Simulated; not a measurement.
# Ga3Ni5, r2SCAN: a self-consistent calculation at fixed positions

Program: an electronic-structure code (development build), plane waves with its own PAW datasets. The cell matches entry 1523251 of the Crystallography Open Database, at 0.972 times its volume per atom.

## Input

Lengths are in Å, energies in eV and positions fractional. Keys for the starting density, mixing and convergence are left out.

```yaml
crystal:
  lattice:
    - [3.72999035, 3.32875633, 0.0]
    - [3.72999035, -3.32875633, 0.0]
    - [0.0, 0.0, -3.73494386]
  atoms:
    - { symbol: Ga, position: [0.264, 0.264, 0.5] }
    - { symbol: Ga, position: [0.736, 0.736, 0.5] }
    - { symbol: Ga, position: [0.0, 0.0, 0.0] }
    - { symbol: Ni, position: [0.242, 0.758, 0.5] }
    - { symbol: Ni, position: [0.758, 0.242, 0.5] }
    - { symbol: Ni, position: [0.5, 0.5, 0.0] }
    - { symbol: Ni, position: [0.5, 0.0, 0.0] }
    - { symbol: Ni, position: [0.0, 0.5, 0.0] }
kpoints:
  mp_grid: { grid: [4, 4, 5], shift: [0.5, 0.5, 0.5] }
magnetization:
  spin_polarized: false
scf:
  occupations: { method: methfessel_paxton, width: 0.1394 }
  lower_state_search: "off"
hamiltonian:
  pseudopotentials: { kind: paw }
  xc: r2scan
basis:
  ecutwfc: 500
```

## Result

- Free energy: -40599.9517 eV per cell, -5074.9940 eV per atom (its zero depends on the PAW datasets)
- Energy extrapolated to zero smearing: -40599.9502 eV per cell
- Valence electrons: 129
- k-points at the start of the run: 18
- Spin: not polarised

Electrons near each atom are the smooth valence density's integral over a sphere (radii in Å: Ga 1.40, Ni 1.38). The spheres may overlap, only waves up to 11 Å⁻¹ are summed, and the values aren't ionic charges.

| Atom | Electrons |
|---|---|
| Ga 1 | 12.55 |
| Ga 2 | 12.55 |
| Ga 3 | 12.56 |
| Ni 4 | 18.04 |
| Ni 5 | 18.04 |
| Ni 6 | 18.02 |
| Ni 7 | 18.04 |
| Ni 8 | 18.04 |

Long-wave Fourier components of the smooth valence density, as its integral over the cell times exp(-iG·r), in electrons:

| h k l | d, Å | Re | Im |
|---|---|---|---|
| 1 0 0 | 4.967 | -5.35 | 0.00 |
| 0 1 0 | 4.967 | -5.35 | 0.00 |
| 0 0 1 | 3.735 | 4.86 | 0.00 |
| 1 1 0 | 3.730 | 5.18 | 0.00 |
| 1 -1 0 | 3.329 | -14.0 | 0.00 |
| 1 0 1 | 2.985 | -4.34 | 0.00 |
| 1 0 -1 | 2.985 | -4.34 | 0.00 |
| 0 1 1 | 2.985 | -4.34 | 0.00 |
| 0 1 -1 | 2.985 | -4.34 | 0.00 |
| 1 1 1 | 2.639 | -13.2 | 0.00 |
| 1 1 -1 | 2.639 | -13.2 | 0.00 |
| 1 -1 1 | 2.485 | 4.04 | 0.00 |
| 1 -1 -1 | 2.485 | 4.04 | 0.00 |
| 2 0 0 | 2.484 | 4.55 | 0.00 |

This state isn't known to be the ground state.
